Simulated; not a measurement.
# S4Al2Cd, r2SCAN: a self-consistent calculation at fixed positions

Program: an electronic-structure code (development build), plane waves with its own PAW datasets. The cell is a crystal's, with a point defect. It was generated, and needn't be a real material.

## Input

Lengths are in Å, energies in eV and positions fractional. Keys for the starting density, mixing and convergence are left out.

```yaml
crystal:
  lattice:
    - [-0.001786, 5.80534, -0.012393]
    - [5.572026, -0.001786, 0.005209]
    - [2.780289, 2.913271, -5.236771]
  atoms:
    - { symbol: S, position: [0.327031, 0.333406, 0.776384] }
    - { symbol: S, position: [0.63838, 0.114048, 0.261445] }
    - { symbol: S, position: [0.898876, 0.898376, 0.719821] }
    - { symbol: Al, position: [0.08594, 0.63081, 0.28702] }
    - { symbol: Cd, position: [0.499196, 0.472443, 0.000922] }
    - { symbol: Al, position: [0.739178, 0.243797, 0.52637] }
    - { symbol: S, position: [0.992877, 0.960511, 0.02511] }
kpoints:
  mp_grid: { grid: [4, 4, 4], shift: [0.5, 0.0, 0.5] }
magnetization:
  spin_polarized: false
scf:
  occupations: { method: fermi_dirac }
  lower_state_search: "off"
hamiltonian:
  pseudopotentials: { kind: paw }
  xc: r2scan
basis:
  ecutwfc: 500
```

## Result

- Free energy: -12971.7867 eV per cell, -1853.1124 eV per atom (its zero depends on the PAW datasets)
- Energy extrapolated to zero smearing: -12971.7434 eV per cell
- Valence electrons: 50
- k-points at the start of the run: 32
- Spin: not polarised

Electrons near each atom are the smooth valence density's integral over a sphere (radii in Å: S 1.32, Al 1.40, Cd 1.40). The spheres may overlap, only waves up to 11 Å⁻¹ are summed, and the values aren't ionic charges.

| Atom | Electrons |
|---|---|
| S 1 | 5.30 |
| S 2 | 5.28 |
| S 3 | 5.30 |
| Al 4 | 2.15 |
| Cd 5 | 18.80 |
| Al 6 | 2.22 |
| S 7 | 5.34 |

Long-wave Fourier components of the smooth valence density, as its integral over the cell times exp(-iG·r), in electrons:

| h k l | d, Å | Re | Im |
|---|---|---|---|
| 0 0 1 | 5.233 | 19.1 | 2.23 |
| 1 0 1 | 5.086 | -10.2 | -0.24 |
| 1 0 0 | 5.067 | -12.7 | 3.03 |
| 0 1 0 | 4.922 | -8.82 | -6.25 |
| 0 1 1 | 4.915 | -14.0 | -2.95 |
| 1 -1 0 | 4.021 | 20.7 | -2.97 |
| 1 1 1 | 4.019 | 15.6 | 2.00 |
| 1 -1 1 | 3.195 | 17.3 | 5.58 |
| 1 1 2 | 3.190 | 17.5 | -7.31 |
| 1 1 0 | 3.185 | 16.1 | 11.9 |
| 1 -1 -1 | 3.182 | 17.2 | -11.3 |
| 1 0 2 | 2.996 | -9.51 | -2.46 |
| 1 0 -1 | 2.985 | -14.0 | -3.04 |
| 0 1 -1 | 2.959 | -10.9 | -0.75 |

This state isn't known to be the ground state.
